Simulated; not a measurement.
# O8Dy2Cr2, r2SCAN: a self-consistent calculation at fixed positions

Program: an electronic-structure code (development build), plane waves with its own PAW datasets. The cell is a slab in vacuum. It was generated, and needn't be a real material.

## Input

Lengths are in Å, energies in eV and positions fractional. Keys for the starting density, mixing and convergence are left out.

```yaml
crystal:
  lattice:
    - [5.791752, 0.0, 0.0]
    - [-2.702053, 5.389889, 0.0]
    - [0.0, 0.0, 17.068504]
  atoms:
    - { symbol: O, position: [0.051298, 0.063562, 0.176353] }
    - { symbol: O, position: [0.878408, 0.297269, 0.286291] }
    - { symbol: O, position: [0.705304, 0.262781, 0.011917] }
    - { symbol: O, position: [0.491338, 0.472565, 0.123679] }
    - { symbol: Dy, position: [0.303986, 0.556619, 0.233561] }
    - { symbol: Dy, position: [0.234762, 0.006291, 0.053671] }
    - { symbol: O, position: [0.677198, 0.756514, 0.290773] }
    - { symbol: O, position: [0.477624, 0.929148, 0.164384] }
    - { symbol: O, position: [0.832549, 0.791786, 0.007203] }
    - { symbol: O, position: [0.024186, 0.597682, 0.135133] }
    - { symbol: Cr, position: [0.746245, 0.023874, 0.229771] }
    - { symbol: Cr, position: [0.725538, 0.49066, 0.07222] }
kpoints:
  mp_grid: { grid: [4, 4, 1], shift: [0.5, 0.5, 0.0] }
magnetization:
  spin_polarized: false
scf:
  occupations: { method: fermi_dirac, width: 0.0225 }
  lower_state_search: standard
hamiltonian:
  pseudopotentials: { kind: paw }
  xc: r2scan
basis:
  ecutwfc: 500
```

## Result

- Free energy: -32544.3968 eV per cell, -2712.0331 eV per atom (its zero depends on the PAW datasets)
- Energy extrapolated to zero smearing: -32544.3526 eV per cell
- Valence electrons: 116
- k-points at the start of the run: 8
- Spin: not polarised

Electrons near each atom are the smooth valence density's integral over a sphere (radii in Å: O 0.95, Dy 1.40, Cr 1.40). The spheres may overlap, only waves up to 11 Å⁻¹ are summed, and the values aren't ionic charges.

| Atom | Electrons |
|---|---|
| O 1 | 5.54 |
| O 2 | 5.59 |
| O 3 | 5.64 |
| O 4 | 5.82 |
| Dy 5 | 17.82 |
| Dy 6 | 17.69 |
| O 7 | 5.62 |
| O 8 | 5.65 |
| O 9 | 5.54 |
| O 10 | 5.57 |
| Cr 11 | 14.74 |
| Cr 12 | 15.54 |

Long-wave Fourier components of the smooth valence density, as the integral over the cell of the density times exp(-iG·r), in electrons:

| h k l | d, Å | Re | Im |
|---|---|---|---|
| 0 0 1 | 17.069 | 57.5 | -77.0 |
| 0 0 2 | 8.534 | -13.9 | -46.3 |
| 0 0 3 | 5.689 | 0.46 | 1.03 |
| 0 1 0 | 5.390 | 0.67 | 5.41 |
| 1 0 0 | 5.178 | -3.21 | 7.33 |
| 0 1 1 | 5.140 | 9.41 | 3.73 |
| 0 1 -1 | 5.140 | -1.26 | -2.50 |
| 1 -1 0 | 5.025 | 2.08 | 1.00 |
| 1 0 1 | 4.955 | 1.64 | 5.13 |
| 1 0 -1 | 4.955 | -2.58 | -2.83 |
| 1 -1 1 | 4.820 | 24.4 | -27.1 |
| 1 -1 -1 | 4.820 | -18.1 | -28.3 |
| 0 1 2 | 4.557 | 7.97 | -5.00 |
| 0 1 -2 | 4.557 | 4.70 | -4.98 |

This state isn't known to be the ground state. Spin polarisation was switched off, and a magnetic state may lie much lower.
